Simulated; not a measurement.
# Ba2Ti2O6, r2SCAN: a self-consistent calculation at fixed positions

Program: an electronic-structure code (development build), plane waves with its own PAW datasets. The cell matches entry 9016638 of the Crystallography Open Database, at 1.044 times its volume per atom.

## Input

Lengths are in Å, energies in eV and positions fractional. Keys for the starting density, mixing and convergence are left out.

```yaml
crystal:
  lattice:
    - [-4.04552932, -2.87891652, 2.88652585]
    - [0.0, 0.0, 5.77305171]
    - [-4.04552932, 2.87891652, 2.88652585]
  atoms:
    - { symbol: Ba, position: [0.0, 0.0, 0.0] }
    - { symbol: Ba, position: [0.5, 0.5, 0.5] }
    - { symbol: Ti, position: [0.25, 0.2669, 0.25] }
    - { symbol: Ti, position: [0.75, 0.7669, 0.75] }
    - { symbol: O, position: [0.0, 0.401, 0.0] }
    - { symbol: O, position: [0.5, 0.901, 0.5] }
    - { symbol: O, position: [0.494, 0.4986, 0.006] }
    - { symbol: O, position: [0.994, 0.9986, 0.506] }
    - { symbol: O, position: [0.006, 0.4986, 0.494] }
    - { symbol: O, position: [0.506, 0.9986, 0.994] }
kpoints:
  mp_grid: { grid: [4, 4, 4], shift: [0.0, 0.0, 0.0] }
magnetization:
  spin_polarized: false
scf:
  occupations: { method: fermi_dirac }
hamiltonian:
  pseudopotentials: { kind: paw }
  xc: r2scan
basis:
  ecutwfc: 500
```

## Result

- Free energy: -20365.3858 eV per cell, -2036.5386 eV per atom (its zero depends on the PAW datasets)
- Energy extrapolated to zero smearing: -20365.3858 eV per cell
- Valence electrons: 80
- k-points at the start of the run: 18
- Spin: not polarised

Electrons near each atom are the smooth valence density's integral over a sphere (radii in Å: Ba 1.40, Ti 1.40, O 0.95). The spheres may overlap, only waves up to 11 Å⁻¹ are summed, and the values aren't ionic charges.

| Atom | Electrons |
|---|---|
| Ba 1 | 7.48 |
| Ba 2 | 7.48 |
| Ti 3 | 11.31 |
| Ti 4 | 11.31 |
| O 5 | 5.70 |
| O 6 | 5.70 |
| O 7 | 5.70 |
| O 8 | 5.70 |
| O 9 | 5.70 |
| O 10 | 5.70 |

Long-wave Fourier components of the smooth valence density, as its integral over the cell times exp(-iG·r), in electrons:

| h k l | d, Å | Re | Im |
|---|---|---|---|
| 0 1 1 | 4.077 | -14.9 | -3.46 |
| 1 1 0 | 4.077 | -14.9 | -3.46 |
| 1 0 1 | 4.045 | -17.0 | 0.00 |
| 1 2 1 | 2.886 | 5.01 | 5.17 |
| 1 0 -1 | 2.879 | 11.3 | 0.00 |
| 0 1 -1 | 2.872 | 12.8 | -7.32 |
| 1 1 2 | 2.872 | 12.8 | -7.32 |
| 1 -1 0 | 2.872 | 12.8 | 7.32 |
| 2 1 1 | 2.872 | 12.8 | -7.32 |
| 0 2 0 | 2.350 | 9.80 | 9.87 |
| 2 2 2 | 2.350 | 9.80 | 9.87 |
| 0 0 2 | 2.346 | 14.5 | 0.00 |
| 2 0 0 | 2.346 | 14.5 | 0.00 |
| 0 2 2 | 2.038 | 26.0 | 4.17 |

This state isn't known to be the ground state.
